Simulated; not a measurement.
# Ga4Cl4Te4, PBE: a self-consistent calculation at fixed positions

Program: an electronic-structure code (development build), plane waves with its own PAW datasets. The cell matches entry 7221395 of the Crystallography Open Database, at 0.984 times its volume per atom.

## Input

Lengths are in Å, energies in eV and positions fractional. Keys for the starting density, mixing and convergence are left out.

```yaml
crystal:
  lattice:
    - [5.821073, 0.0, 0.0]
    - [0.0, 14.389549, 0.0]
    - [0.0, 0.0, 4.060427]
  atoms:
    - { symbol: Ga, position: [0.0208, 0.3135, 0.0] }
    - { symbol: Ga, position: [0.9792, 0.6865, 0.0] }
    - { symbol: Ga, position: [0.5208, 0.1865, 0.5] }
    - { symbol: Ga, position: [0.4792, 0.8135, 0.5] }
    - { symbol: Cl, position: [0.2636, 0.428, 0.0] }
    - { symbol: Cl, position: [0.7364, 0.572, 0.0] }
    - { symbol: Cl, position: [0.7636, 0.072, 0.5] }
    - { symbol: Cl, position: [0.2364, 0.928, 0.5] }
    - { symbol: Te, position: [0.245, 0.1563, 0.0] }
    - { symbol: Te, position: [0.755, 0.8437, 0.0] }
    - { symbol: Te, position: [0.745, 0.3437, 0.5] }
    - { symbol: Te, position: [0.255, 0.6563, 0.5] }
kpoints:
  mp_grid: { grid: [3, 2, 5], shift: [0.0, 0.5, 0.5] }
magnetization:
  spin_polarized: false
scf:
  occupations: { method: fermi_dirac }
  lower_state_search: "off"
hamiltonian:
  pseudopotentials: { kind: paw }
  xc: pbe
basis:
  ecutwfc: 420
```

## Result

- Free energy: -47378.3139 eV per cell, -3948.1928 eV per atom (its zero depends on the PAW datasets)
- Energy extrapolated to zero smearing: -47378.3139 eV per cell
- Valence electrons: 144
- k-points at the start of the run: 6
- Spin: not polarised

Electrons near each atom are the smooth valence density's integral over a sphere (radii in Å: Ga 1.40, Cl 1.28, Te 1.40). The spheres may overlap, only waves up to 11 Å⁻¹ are summed, and the values aren't ionic charges.

| Atom | Electrons |
|---|---|
| Ga 1 | 12.19 |
| Ga 2 | 12.19 |
| Ga 3 | 12.19 |
| Ga 4 | 12.19 |
| Cl 5 | 6.24 |
| Cl 6 | 6.24 |
| Cl 7 | 6.24 |
| Cl 8 | 6.24 |
| Te 9 | 14.17 |
| Te 10 | 14.17 |
| Te 11 | 14.17 |
| Te 12 | 14.17 |

Long-wave Fourier components of the smooth valence density, as its integral over the cell times exp(-iG·r), in electrons:

| h k l | d, Å | Re | Im |
|---|---|---|---|
| 0 2 0 | 7.195 | -39.7 | 0.00 |
| 1 1 0 | 5.396 | -14.7 | 0.00 |
| 1 -1 0 | 5.396 | -14.7 | 0.00 |
| 1 2 0 | 4.525 | -25.0 | 0.00 |
| 1 -2 0 | 4.525 | 25.0 | 0.00 |
| 0 1 1 | 3.908 | -7.31 | 0.00 |
| 0 1 -1 | 3.908 | -7.31 | 0.00 |
| 1 3 0 | 3.702 | 35.7 | 0.00 |
| 1 -3 0 | 3.702 | 35.7 | 0.00 |
| 0 4 0 | 3.597 | -35.4 | 0.00 |
| 1 0 1 | 3.330 | 37.8 | 0.00 |
| 1 0 -1 | 3.330 | 37.8 | 0.00 |
| 1 1 1 | 3.244 | -44.7 | 0.00 |
| 1 1 -1 | 3.244 | -44.7 | 0.00 |

This state isn't known to be the ground state.
